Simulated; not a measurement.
# VOHCl, BLYP: a self-consistent calculation at fixed positions

Program: an electronic-structure code (development build), plane waves with its own PAW datasets. The system is an isolated atom, molecule or cluster in a periodic box.

## Input

Lengths are in Å, energies in eV and positions fractional. Keys for the starting density, mixing and convergence are left out.

```yaml
crystal:
  lattice:
    - [8.341222, 0.0, 0.0]
    - [0.0, 9.234759, 0.0]
    - [0.0, 0.0, 10.728621]
  atoms:
    - { symbol: V, position: [0.572785376, 0.614121795, 0.473600774] }
    - { symbol: O, position: [0.493842561, 0.460220618, 0.332148202] }
    - { symbol: H, position: [0.427214624, 0.385878205, 0.356816511] }
    - { symbol: Cl, position: [0.486202814, 0.543016088, 0.667851798] }
kpoints:
  mp_grid: { grid: [1, 1, 1], shift: [0.0, 0.0, 0.0] }
magnetization:
  spin_polarized: false
scf:
  occupations: { method: cold, width: 0.0366 }
  lower_state_search: "off"
hamiltonian:
  pseudopotentials: { kind: paw }
  xc: blyp
basis:
  ecutwfc: 420
```

## Result

- Free energy: -4586.4235 eV per cell, -1146.6059 eV per atom (its zero depends on the PAW datasets)
- Energy extrapolated to zero smearing: -4586.4200 eV per cell
- Valence electrons: 27
- k-points at the start of the run: 1
- Spin: not polarised

Electrons near each atom are the smooth valence density's integral over a sphere (radii in Å: V 1.40, O 0.95, H 0.66, Cl 1.28). The spheres may overlap, only waves up to 11 Å⁻¹ are summed, and the values aren't ionic charges.

| Atom | Electrons |
|---|---|
| V 1 | 11.63 |
| O 2 | 5.74 |
| H 3 | 1.17 |
| Cl 4 | 6.14 |

Long-wave Fourier components of the smooth valence density, as its integral over the cell times exp(-iG·r), in electrons:

| h k l | d, Å | Re | Im |
|---|---|---|---|
| 0 0 1 | 10.729 | -18.8 | -2.06 |
| 0 1 0 | 9.235 | -22.0 | 7.49 |
| 1 0 0 | 8.341 | -23.8 | 3.98 |
| 0 1 1 | 6.999 | 12.8 | -5.51 |
| 0 1 -1 | 6.999 | 16.7 | -8.80 |
| 1 0 1 | 6.585 | 17.2 | -2.30 |
| 1 0 -1 | 6.585 | 15.6 | -6.26 |
| 1 1 0 | 6.190 | 16.4 | -9.02 |
| 1 -1 0 | 6.190 | 22.8 | 3.53 |
| 0 0 2 | 5.364 | 4.20 | 4.04 |
| 1 1 1 | 5.362 | -8.64 | 8.18 |
| 1 1 -1 | 5.362 | -11.2 | 9.97 |
| 1 -1 1 | 5.362 | -18.4 | -5.38 |
| 1 -1 -1 | 5.362 | -13.5 | -0.60 |

This state isn't known to be the ground state.
